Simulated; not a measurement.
# As4BrO6K, r2SCAN: a self-consistent calculation at fixed positions

Program: an electronic-structure code (development build), plane waves with its own PAW datasets. The cell is strained, with displaced atoms. It was generated, and needn't be a real material.

## Input

Lengths are in Å, energies in eV and positions fractional. Keys for the starting density, mixing and convergence are left out.

```yaml
crystal:
  lattice:
    - [2.738424, 4.722555, 0.150801]
    - [-2.570741, 4.625744, 0.062716]
    - [0.150213, 0.210222, 9.204527]
  atoms:
    - { symbol: As, position: [0.33096, 0.319216, 0.189359] }
    - { symbol: As, position: [0.657125, 0.693222, 0.191356] }
    - { symbol: As, position: [0.310541, 0.343304, 0.790499] }
    - { symbol: As, position: [0.673729, 0.650584, 0.797135] }
    - { symbol: Br, position: [0.952777, 0.037526, 0.012782] }
    - { symbol: O, position: [0.521006, 0.502609, 0.329216] }
    - { symbol: O, position: [0.52117, 0.990853, 0.320136] }
    - { symbol: O, position: [0.985405, 0.475917, 0.322037] }
    - { symbol: O, position: [0.008465, 0.530644, 0.677516] }
    - { symbol: O, position: [0.473078, 0.027036, 0.684962] }
    - { symbol: O, position: [0.523649, 0.497783, 0.690862] }
    - { symbol: K, position: [0.030036, 0.001965, 0.48736] }
kpoints:
  mp_grid: { grid: [4, 4, 2], shift: [0.0, 0.5, 0.5] }
magnetization:
  spin_polarized: false
scf:
  occupations: { method: fermi_dirac }
  lower_state_search: "off"
hamiltonian:
  pseudopotentials: { kind: paw }
  xc: r2scan
basis:
  ecutwfc: 500
```

## Result

- Free energy: -27203.6002 eV per cell, -2266.9667 eV per atom (its zero depends on the PAW datasets)
- Energy extrapolated to zero smearing: -27203.6002 eV per cell
- Valence electrons: 112
- k-points at the start of the run: 16
- Spin: not polarised

Electrons near each atom are the smooth valence density's integral over a sphere (radii in Å: As 1.40, Br 1.40, O 0.95, K 1.40). The spheres may overlap, only waves up to 11 Å⁻¹ are summed, and the values aren't ionic charges.

| Atom | Electrons |
|---|---|
| As 1 | 13.97 |
| As 2 | 14.47 |
| As 3 | 15.03 |
| As 4 | 14.61 |
| Br 5 | 6.05 |
| O 6 | 5.53 |
| O 7 | 5.70 |
| O 8 | 5.57 |
| O 9 | 5.74 |
| O 10 | 5.75 |
| O 11 | 5.76 |
| K 12 | 7.79 |

Long-wave Fourier components of the smooth valence density, as its integral over the cell times exp(-iG·r), in electrons:

| h k l | d, Å | Re | Im |
|---|---|---|---|
| 0 0 1 | 9.194 | 1.23 | 0.03 |
| 1 0 0 | 4.683 | -22.0 | 0.73 |
| 1 1 0 | 4.668 | -25.7 | -2.95 |
| 0 0 2 | 4.597 | -47.0 | -2.34 |
| 0 1 0 | 4.544 | -22.3 | -1.49 |
| 1 0 1 | 4.261 | -2.85 | 2.71 |
| 1 1 1 | 4.240 | -7.15 | 2.12 |
| 1 0 -1 | 4.090 | -7.32 | 1.07 |
| 1 1 -1 | 4.089 | -4.33 | 0.86 |
| 0 1 -1 | 4.082 | -4.63 | 4.85 |
| 0 1 1 | 4.065 | -4.13 | -5.87 |
| 1 0 2 | 3.367 | 28.3 | 2.24 |
| 1 1 2 | 3.351 | 35.7 | 3.82 |
| 0 1 -2 | 3.240 | 29.8 | 0.66 |

This state isn't known to be the ground state.
